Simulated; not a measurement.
# Pt4La4Pb4, r2SCAN: a self-consistent calculation at fixed positions

Program: an electronic-structure code (development build), plane waves with its own PAW datasets. The cell is disordered. It was generated, and needn't be a real material.

## Input

Lengths are in Å, energies in eV and positions fractional. Keys for the starting density, mixing and convergence are left out.

```yaml
crystal:
  lattice:
    - [7.057843, 0.665195, -0.798704]
    - [-0.133438, 8.314041, 0.520345]
    - [-0.527724, 0.871613, 5.321173]
  atoms:
    - { symbol: Pt, position: [0.114416, 0.263829, 0.951623] }
    - { symbol: Pt, position: [0.598496, 0.868977, 0.045372] }
    - { symbol: Pt, position: [0.629823, 0.549434, 0.042721] }
    - { symbol: Pt, position: [0.96429, 0.810962, 0.186618] }
    - { symbol: La, position: [0.032574, 0.448058, 0.382519] }
    - { symbol: La, position: [0.809215, 0.134611, 0.240257] }
    - { symbol: La, position: [0.196625, 0.969232, 0.72854] }
    - { symbol: La, position: [0.469368, 0.295235, 0.716587] }
    - { symbol: Pb, position: [0.332836, 0.737484, 0.277837] }
    - { symbol: Pb, position: [0.580066, 0.904829, 0.544865] }
    - { symbol: Pb, position: [0.681946, 0.588293, 0.532897] }
    - { symbol: Pb, position: [0.009842, 0.645841, 0.826511] }
kpoints:
  mp_grid: { grid: [3, 3, 4], shift: [0.5, 0.0, 0.0] }
magnetization:
  spin_polarized: false
scf:
  occupations: { method: fermi_dirac }
  lower_state_search: "off"
hamiltonian:
  pseudopotentials: { kind: paw }
  xc: r2scan
basis:
  ecutwfc: 500
```

## Result

- Free energy: -122888.9195 eV per cell, -10240.7433 eV per atom (its zero depends on the PAW datasets)
- Energy extrapolated to zero smearing: -122888.7760 eV per cell
- Valence electrons: 172
- k-points at the start of the run: 19
- Spin: not polarised

Electrons near each atom are the smooth valence density's integral over a sphere (radii in Å: Pt 1.40, La 1.40, Pb 1.40). The spheres may overlap, only waves up to 11 Å⁻¹ are summed, and the values aren't ionic charges.

| Atom | Electrons |
|---|---|
| Pt 1 | 16.95 |
| Pt 2 | 17.30 |
| Pt 3 | 17.04 |
| Pt 4 | 17.21 |
| La 5 | 8.40 |
| La 6 | 8.34 |
| La 7 | 8.32 |
| La 8 | 8.28 |
| Pb 9 | 12.45 |
| Pb 10 | 12.42 |
| Pb 11 | 12.50 |
| Pb 12 | 12.28 |

Long-wave Fourier components of the smooth valence density, as its integral over the cell times exp(-iG·r), in electrons:

| h k l | d, Å | Re | Im |
|---|---|---|---|
| 0 1 0 | 8.064 | -4.85 | 35.5 |
| 1 0 0 | 6.953 | 0.21 | 16.2 |
| 1 1 0 | 5.603 | -21.9 | -17.7 |
| 0 0 1 | 5.160 | 23.6 | -11.2 |
| 1 -1 0 | 4.983 | 11.2 | 5.43 |
| 0 1 1 | 4.920 | 19.3 | -4.91 |
| 1 0 -1 | 4.644 | -2.34 | 4.20 |
| 1 -1 -1 | 4.290 | 0.34 | -0.07 |
| 0 2 0 | 4.032 | -12.4 | 10.2 |
| 0 1 -1 | 3.935 | -19.1 | 3.25 |
| 1 1 -1 | 3.802 | -7.98 | 13.0 |
| 1 1 1 | 3.789 | -1.79 | -19.8 |
| 1 0 1 | 3.777 | 19.1 | -2.86 |
| 1 2 0 | 3.682 | -10.5 | 13.5 |

This state isn't known to be the ground state.
